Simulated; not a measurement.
# Ni2F4, r2SCAN +U: a self-consistent calculation at fixed positions

Program: an electronic-structure code (development build), plane waves with its own PAW datasets. The cell is a known structure type with other elements put in, at an estimated volume. It was generated, and needn't be a real material.

## Input

Lengths are in Å, energies in eV and positions fractional. Keys for the starting density, mixing and convergence are left out.

```yaml
crystal:
  lattice:
    - [4.66779523, 0.0, 0.0]
    - [0.0, 4.66779523, 0.0]
    - [0.0, 0.0, 3.06838302]
  atoms:
    - { symbol: Ni, position: [0.0, 0.0, 0.0], spin: 2.0 }
    - { symbol: Ni, position: [0.5, 0.5, 0.5], spin: -2.0 }
    - { symbol: F, position: [0.304, 0.304, 0.0] }
    - { symbol: F, position: [0.696, 0.696, 0.0] }
    - { symbol: F, position: [0.804, 0.196, 0.5] }
    - { symbol: F, position: [0.196, 0.804, 0.5] }
kpoints:
  mp_grid: { grid: [4, 4, 6], shift: [0.0, 0.0, 0.5] }
magnetization:
  spin_polarized: true
scf:
  occupations: { method: gaussian, width: 0.0347 }
hamiltonian:
  pseudopotentials: { kind: paw }
  xc: r2scan
  hubbard:
    projectors: all-electron-ortho-atomic
    sites: [{ species: Ni, l: d, u_eff: 4.93 }]
basis:
  ecutwfc: 500
```

## Result

- Free energy: -14930.5734 eV per cell, -2488.4289 eV per atom (its zero depends on the PAW datasets)
- Energy extrapolated to zero smearing: -14930.5734 eV per cell
- Valence electrons: 64
- k-points at the start of the run: 21
- Spin: collinear
- Total spin moment of the cell: about 0.0 μB

Electrons near each atom are the smooth valence density's integral over a sphere (radii in Å: Ni 1.38, F 0.96). The spheres may overlap, only waves up to 11 Å⁻¹ are summed, and the values aren't ionic charges. The spin moments are the program's own, from other spheres that don't overlap.

| Atom | Electrons | Spin moment, μB |
|---|---|---|
| Ni 1 | 17.50 | 1.78 |
| Ni 2 | 17.50 | -1.78 |
| F 3 | 6.78 | -0.02 |
| F 4 | 6.78 | -0.02 |
| F 5 | 6.78 | 0.02 |
| F 6 | 6.78 | 0.02 |

Long-wave Fourier components of the smooth valence density, as its integral over the cell times exp(-iG·r), in electrons:

| h k l | d, Å | Re | Im |
|---|---|---|---|
| 1 1 0 | 3.301 | 30.3 | 0.00 |
| 1 -1 0 | 3.301 | 30.3 | 0.00 |
| 0 1 1 | 2.564 | 18.1 | 0.00 |
| 0 1 -1 | 2.564 | 18.1 | 0.00 |
| 1 0 1 | 2.564 | 18.1 | 0.00 |
| 1 0 -1 | 2.564 | 18.1 | 0.00 |
| 0 2 0 | 2.334 | 9.03 | 0.00 |
| 2 0 0 | 2.334 | 9.03 | 0.00 |
| 1 1 1 | 2.247 | -16.0 | 0.00 |
| 1 1 -1 | 2.247 | -16.0 | 0.00 |
| 1 -1 1 | 2.247 | 16.0 | 0.00 |
| 1 -1 -1 | 2.247 | 16.0 | 0.00 |
| 1 2 0 | 2.087 | 9.93 | 0.00 |
| 1 -2 0 | 2.087 | -9.93 | 0.00 |

This state isn't known to be the ground state.
